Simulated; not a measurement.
# Sm4S6, PBE +U: a self-consistent calculation at fixed positions

Program: an electronic-structure code (development build), plane waves with its own PAW datasets. The cell is a known structure type with other elements put in, at an estimated volume. It was generated, and needn't be a real material.

## Input

Lengths are in Å, energies in eV and positions fractional. Keys for the starting density, mixing and convergence are left out.

```yaml
crystal:
  lattice:
    - [7.05343347, 0.0, 0.0]
    - [-3.52671674, 6.10845265, 0.0]
    - [-3.52671674, 2.03614717, 6.33503193]
  atoms:
    - { symbol: Sm, position: [0.35007, 0.64993, 0.05021], spin: 5.0 }
    - { symbol: Sm, position: [0.14993, 0.85007, 0.44979], spin: 5.0 }
    - { symbol: Sm, position: [0.64993, 0.35007, 0.94979], spin: 5.0 }
    - { symbol: Sm, position: [0.85007, 0.14993, 0.55021], spin: 5.0 }
    - { symbol: S, position: [0.5526, 0.75, 0.75], spin: 0.0 }
    - { symbol: S, position: [0.25, 0.0526, 0.75], spin: 0.0 }
    - { symbol: S, position: [0.9474, 0.4474, 0.75], spin: 0.0 }
    - { symbol: S, position: [0.4474, 0.25, 0.25], spin: 0.0 }
    - { symbol: S, position: [0.75, 0.9474, 0.25], spin: 0.0 }
    - { symbol: S, position: [0.0526, 0.5526, 0.25], spin: 0.0 }
kpoints:
  mp_grid: { grid: [3, 3, 3], shift: [0.0, 0.0, 0.0] }
magnetization:
  spin_polarized: true
scf:
  occupations: { method: fermi_dirac }
hamiltonian:
  pseudopotentials: { kind: paw }
  xc: pbe
  hubbard:
    projectors: all-electron-ortho-atomic
    sites: [{ species: Sm, l: f, u: 3.4, j: 0.9 }]
basis:
  ecutwfc: 420
```

## Result

- Free energy: -38407.7945 eV per cell, -3840.7794 eV per atom (its zero depends on the PAW datasets)
- Energy extrapolated to zero smearing: -38407.7704 eV per cell
- Valence electrons: 100
- k-points at the start of the run: 14 (the crystal's symmetry wasn't imposed)
- Spin: collinear
- Total spin moment of the cell: about 20.0 μB

Electrons near each atom are the smooth valence density's integral over a sphere (radii in Å: Sm 1.40, S 1.32). The spheres may overlap, only waves up to 11 Å⁻¹ are summed, and the values aren't ionic charges. The spin moments are the program's own, from other spheres that don't overlap.

| Atom | Electrons | Spin moment, μB |
|---|---|---|
| Sm 1 | 13.57 | 5.07 |
| Sm 2 | 13.58 | 5.07 |
| Sm 3 | 13.58 | 5.07 |
| Sm 4 | 13.57 | 5.07 |
| S 5 | 5.39 | -0.09 |
| S 6 | 5.38 | -0.10 |
| S 7 | 5.39 | -0.10 |
| S 8 | 5.38 | -0.10 |
| S 9 | 5.39 | -0.09 |
| S 10 | 5.39 | -0.10 |

Long-wave Fourier components of the smooth valence density, as the integral over the cell of the density times exp(-iG·r), in electrons:

| h k l | d, Å | Re | Im |
|---|---|---|---|
| 1 -1 0 | 5.138 | -18.5 | -0.01 |
| 1 0 -1 | 5.138 | -18.5 | 0.00 |
| 0 1 1 | 5.138 | -18.5 | 0.00 |
| 0 1 -1 | 3.750 | -30.7 | 0.00 |
| 1 -1 -2 | 3.750 | -30.8 | 0.00 |
| 1 0 1 | 3.750 | -30.7 | 0.00 |
| 1 -2 -1 | 3.527 | 29.7 | 0.01 |
| 1 1 0 | 3.527 | 29.6 | 0.00 |
| 2 -1 -1 | 3.527 | 29.7 | 0.01 |
| 0 0 2 | 3.167 | 11.7 | 0.00 |
| 1 -2 0 | 3.081 | 14.1 | 0.00 |
| 1 1 -1 | 3.081 | -14.1 | 0.00 |
| 2 -1 -2 | 3.081 | 14.1 | 0.01 |
| 2 -1 0 | 3.081 | -14.1 | 0.00 |

This state isn't known to be the ground state. An open f shell has many self-consistent states, and a run often ends in a higher one.
